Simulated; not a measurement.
# W4Mg4Tl3Eu, r2SCAN: a self-consistent calculation at fixed positions

Program: an electronic-structure code (development build), plane waves with its own PAW datasets. The cell is a stack of two films. It was generated, and needn't be a real material.

## Input

Lengths are in Å, energies in eV and positions fractional. Keys for the starting density, mixing and convergence are left out.

```yaml
crystal:
  lattice:
    - [4.86694, 0.012336, -0.004698]
    - [0.025642, 4.742921, -0.008346]
    - [-0.016483, -0.029979, 17.08809]
  atoms:
    - { symbol: W, position: [0.151191, 0.531791, 0.053554] }
    - { symbol: W, position: [0.143862, 0.577099, 0.410875] }
    - { symbol: W, position: [0.580677, 0.553618, 0.262475] }
    - { symbol: W, position: [0.643545, 0.533418, 0.62437] }
    - { symbol: Mg, position: [0.139688, 0.003853, 0.227354] }
    - { symbol: Mg, position: [0.066065, 0.980863, 0.581896] }
    - { symbol: Mg, position: [0.575999, 0.928094, 0.086855] }
    - { symbol: Mg, position: [0.67947, 0.02055, 0.458228] }
    - { symbol: Tl, position: [0.399519, 0.60719, 0.803122] }
    - { symbol: Tl, position: [0.400942, 0.995928, 0.899633] }
    - { symbol: Tl, position: [0.911125, 0.967778, 0.787389] }
    - { symbol: Eu, position: [0.91583, 0.567287, 0.910215] }
kpoints:
  mp_grid: { grid: [4, 4, 1], shift: [0.0, 0.0, 0.5] }
magnetization:
  spin_polarized: false
scf:
  occupations: { method: fermi_dirac, width: 0.0141 }
  lower_state_search: standard
hamiltonian:
  pseudopotentials: { kind: paw }
  xc: r2scan
basis:
  ecutwfc: 500
```

## Result

- Free energy: -92414.8397 eV per cell, -7701.2366 eV per atom (its zero depends on the PAW datasets)
- Energy extrapolated to zero smearing: -92414.8347 eV per cell
- Valence electrons: 152
- k-points at the start of the run: 10
- Spin: not polarised

Electrons near each atom are the smooth valence density's integral over a sphere (radii in Å: W 1.40, Mg 1.40, Tl 1.40, Eu 1.40). The spheres may overlap, only waves up to 11 Å⁻¹ are summed, and the values aren't ionic charges.

| Atom | Electrons |
|---|---|
| W 1 | 11.98 |
| W 2 | 11.69 |
| W 3 | 11.71 |
| W 4 | 11.75 |
| Mg 5 | 8.61 |
| Mg 6 | 8.68 |
| Mg 7 | 8.71 |
| Mg 8 | 8.63 |
| Tl 9 | 11.54 |
| Tl 10 | 11.50 |
| Tl 11 | 11.38 |
| Eu 12 | 14.93 |

Long-wave Fourier components of the smooth valence density, as its integral over the cell times exp(-iG·r), in electrons:

| h k l | d, Å | Re | Im |
|---|---|---|---|
| 0 0 1 | 17.088 | 13.7 | 12.4 |
| 0 0 2 | 8.544 | 1.74 | 16.5 |
| 0 0 3 | 5.696 | -13.4 | 10.2 |
| 1 0 0 | 4.867 | 2.59 | -1.80 |
| 0 1 0 | 4.743 | -7.58 | 30.0 |
| 1 0 -1 | 4.683 | 7.64 | -13.5 |
| 1 0 1 | 4.678 | -9.20 | -4.87 |
| 0 1 -1 | 4.574 | 0.56 | 4.22 |
| 0 1 1 | 4.566 | -8.24 | 8.57 |
| 0 0 4 | 4.272 | -9.65 | -9.22 |
| 1 0 -2 | 4.232 | 4.60 | -5.87 |
| 1 0 2 | 4.225 | 14.1 | 3.84 |
| 0 1 -2 | 4.153 | 6.01 | 4.83 |
| 0 1 2 | 4.141 | -5.91 | -8.96 |

This state isn't known to be the ground state.
